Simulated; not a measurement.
# Pr2S, a composed functional: a self-consistent calculation at fixed positions

Program: an electronic-structure code (development build), plane waves with its own PAW datasets. The cell is a known structure type with other elements put in, then strained and with its atoms displaced. It was generated, and needn't be a real material.

## Input

Lengths are in Å, energies in eV and positions fractional. Keys for the starting density, mixing and convergence are left out.

```yaml
crystal:
  lattice:
    - [-0.008537, 3.603689, 3.635683]
    - [3.638933, -0.003049, 3.630194]
    - [3.630432, 3.5897, 0.005452]
  atoms:
    - { symbol: Pr, position: [0.238383, 0.266371, 0.276542] }
    - { symbol: Pr, position: [0.821562, 0.700972, 0.734693] }
    - { symbol: S, position: [0.026362, 0.943322, 0.964966] }
kpoints:
  mp_grid: { grid: [4, 4, 4], shift: [0.0, 0.0, 0.5] }
magnetization:
  spin_polarized: false
scf:
  occupations: { method: fermi_dirac }
  lower_state_search: "off"
hamiltonian:
  pseudopotentials: { kind: paw }
  xc: { exchange: { slater: 0.8, pbe: 0.2 }, correlation: lyp }
basis:
  ecutwfc: 420
```

## Result

- Free energy: -14321.8507 eV per cell, -4773.9502 eV per atom (its zero depends on the PAW datasets)
- Energy extrapolated to zero smearing: -14321.3716 eV per cell
- Valence electrons: 32
- k-points at the start of the run: 32
- Spin: not polarised

Electrons near each atom are the smooth valence density's integral over a sphere (radii in Å: Pr 1.40, S 1.32). The spheres may overlap, only waves up to 11 Å⁻¹ are summed, and the values aren't ionic charges.

| Atom | Electrons |
|---|---|
| Pr 1 | 10.47 |
| Pr 2 | 10.46 |
| S 3 | 5.27 |

Long-wave Fourier components of the smooth valence density, as its integral over the cell times exp(-iG·r), in electrons:

| h k l | d, Å | Re | Im |
|---|---|---|---|
| 1 0 0 | 4.194 | 8.03 | -1.45 |
| 0 1 0 | 4.185 | 0.31 | 1.03 |
| 1 1 1 | 4.180 | 4.77 | 1.42 |
| 0 0 1 | 4.172 | 1.64 | 0.94 |
| 0 1 1 | 3.639 | -10.4 | 1.09 |
| 1 1 0 | 3.630 | -10.6 | 1.91 |
| 1 0 1 | 3.598 | -10.0 | 3.29 |
| 1 2 1 | 2.570 | 9.77 | 1.17 |
| 1 0 -1 | 2.570 | 9.80 | -1.96 |
| 1 -1 0 | 2.565 | 9.11 | -3.19 |
| 2 1 1 | 2.559 | 10.0 | -2.15 |
| 1 1 2 | 2.553 | 9.86 | -0.21 |
| 0 1 -1 | 2.552 | 10.4 | 1.44 |
| 1 -1 -1 | 2.195 | -2.71 | 0.08 |

This state isn't known to be the ground state.
